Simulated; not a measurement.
# As2W2O8, a composed functional: a self-consistent calculation at fixed positions

Program: an electronic-structure code (development build), plane waves with its own PAW datasets. The cell is a known structure type with other elements put in, then strained and with its atoms displaced. It was generated, and needn't be a real material.

## Input

Lengths are in Å, energies in eV and positions fractional. Keys for the starting density, mixing and convergence are left out.

```yaml
crystal:
  lattice:
    - [4.790836, 2.995331, 0.100865]
    - [4.759221, -2.945073, -0.031453]
    - [0.156347, -0.104231, -4.705931]
  atoms:
    - { symbol: As, position: [0.300829, 0.23541, 0.518436] }
    - { symbol: As, position: [0.740015, 0.758231, 0.49544] }
    - { symbol: W, position: [0.753957, 0.216879, 0.999178] }
    - { symbol: W, position: [0.238983, 0.772901, 0.989543] }
    - { symbol: O, position: [0.375136, 0.934652, 0.693372] }
    - { symbol: O, position: [0.115708, 0.579422, 0.303643] }
    - { symbol: O, position: [0.619896, 0.119016, 0.343019] }
    - { symbol: O, position: [0.889479, 0.370034, 0.698738] }
    - { symbol: O, position: [0.082746, 0.126064, 0.199355] }
    - { symbol: O, position: [0.87553, 0.862935, 0.822485] }
    - { symbol: O, position: [0.440177, 0.366438, 0.808874] }
    - { symbol: O, position: [0.671556, 0.558284, 0.146168] }
kpoints:
  mp_grid: { grid: [4, 4, 4], shift: [0.5, 0.5, 0.5] }
magnetization:
  spin_polarized: false
scf:
  occupations: { method: fermi_dirac }
  lower_state_search: "off"
hamiltonian:
  pseudopotentials: { kind: paw }
  xc: { exchange: r2scan, correlation: pbe }
basis:
  ecutwfc: 500
```

## Result

- Free energy: -35061.1049 eV per cell, -2921.7587 eV per atom (its zero depends on the PAW datasets)
- Energy extrapolated to zero smearing: -35061.0653 eV per cell
- Valence electrons: 106
- k-points at the start of the run: 32
- Spin: not polarised

Electrons near each atom are the smooth valence density's integral over a sphere (radii in Å: As 1.40, W 1.40, O 0.95). The spheres may overlap, only waves up to 11 Å⁻¹ are summed, and the values aren't ionic charges.

| Atom | Electrons |
|---|---|
| As 1 | 15.31 |
| As 2 | 14.37 |
| W 3 | 13.62 |
| W 4 | 12.53 |
| O 5 | 5.94 |
| O 6 | 5.72 |
| O 7 | 5.93 |
| O 8 | 5.73 |
| O 9 | 5.78 |
| O 10 | 5.84 |
| O 11 | 5.94 |
| O 12 | 5.76 |

Long-wave Fourier components of the smooth valence density, as its integral over the cell times exp(-iG·r), in electrons:

| h k l | d, Å | Re | Im |
|---|---|---|---|
| 1 0 0 | 5.068 | -2.10 | 4.36 |
| 0 1 0 | 5.014 | 4.46 | -4.55 |
| 1 1 0 | 4.773 | -4.66 | 3.40 |
| 0 0 1 | 4.703 | -2.84 | 2.76 |
| 0 1 1 | 3.522 | -0.82 | 4.28 |
| 1 0 -1 | 3.490 | 3.81 | 5.26 |
| 1 0 1 | 3.407 | 6.92 | -2.16 |
| 1 1 1 | 3.395 | 39.3 | -3.84 |
| 0 1 -1 | 3.346 | -1.38 | -0.61 |
| 1 1 -1 | 3.307 | 38.7 | -2.18 |
| 1 -1 0 | 2.968 | 3.76 | -6.75 |
| 2 1 0 | 2.819 | 3.61 | -3.47 |
| 1 2 0 | 2.791 | 1.59 | -2.53 |
| 1 -1 -1 | 2.562 | -19.4 | -0.35 |

This state isn't known to be the ground state.
